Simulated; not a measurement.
# TmCd2, a composed functional +U: a self-consistent calculation at fixed positions

Program: an electronic-structure code (development build), plane waves with its own PAW datasets. The cell is a known structure type with other elements put in, at an estimated volume. It was generated, and needn't be a real material.

## Input

Lengths are in Å, energies in eV and positions fractional. Keys for the starting density, mixing and convergence are left out.

```yaml
crystal:
  lattice:
    - [0.0, 3.931954, 0.0]
    - [3.931954, 0.0, 0.0]
    - [1.965977, 1.965977, -4.815289]
  atoms:
    - { symbol: Tm, position: [0.0, 0.0, 0.0] }
    - { symbol: Cd, position: [0.325, 0.325, 0.35] }
    - { symbol: Cd, position: [0.675, 0.675, 0.65] }
kpoints:
  mp_grid: { grid: [5, 5, 4], shift: [0.5, 0.5, 0.5] }
magnetization:
  spin_polarized: false
scf:
  occupations: { method: fermi_dirac }
hamiltonian:
  pseudopotentials: { kind: paw }
  xc:
    exchange: { pbe: { weight: 1.0, kappa: 1.207, mu: 0.1262 } }
    correlation: lda
  hubbard:
    projectors: all-electron-ortho-atomic
    sites: [{ species: Cd, l: d, u_eff: 6.67 }]
basis:
  ecutwfc: 420
```

## Result

- Free energy: -29337.0489 eV per cell, -9779.0163 eV per atom (its zero depends on the PAW datasets)
- Energy extrapolated to zero smearing: -29336.8746 eV per cell
- Valence electrons: 63
- k-points at the start of the run: 30
- Spin: not polarised

Electrons near each atom are the smooth valence density's integral over a sphere (radii in Å: Tm 1.40, Cd 1.40). The spheres may overlap, only waves up to 11 Å⁻¹ are summed, and the values aren't ionic charges.

| Atom | Electrons |
|---|---|
| Tm 1 | 20.90 |
| Cd 2 | 18.84 |
| Cd 3 | 18.84 |

Eigenvalues of the Hubbard occupation matrices (for one spin):

- Cd 2 4d: 1.00 1.00 1.00 1.00 1.00
- Cd 3 4d: 1.00 1.00 1.00 1.00 1.00

Long-wave Fourier components of the smooth valence density, as its integral over the cell times exp(-iG·r), in electrons:

| h k l | d, Å | Re | Im |
|---|---|---|---|
| 0 0 1 | 4.815 | -0.57 | 0.00 |
| 0 1 0 | 3.640 | 3.68 | 0.00 |
| 1 0 0 | 3.640 | 3.68 | 0.00 |
| 0 1 1 | 3.640 | 3.68 | 0.00 |
| 1 0 1 | 3.640 | 3.68 | 0.00 |
| 1 1 1 | 2.780 | 40.7 | 0.00 |
| 1 -1 0 | 2.780 | 40.6 | 0.00 |
| 0 1 -1 | 2.487 | 37.0 | 0.00 |
| 1 0 -1 | 2.487 | 37.0 | 0.00 |
| 0 1 2 | 2.487 | 37.0 | 0.00 |
| 1 0 2 | 2.487 | 37.0 | 0.00 |
| 1 1 0 | 2.408 | 0.57 | 0.00 |
| 1 1 2 | 2.408 | 0.57 | 0.00 |
| 1 -1 1 | 2.408 | 0.57 | 0.00 |

This state isn't known to be the ground state.
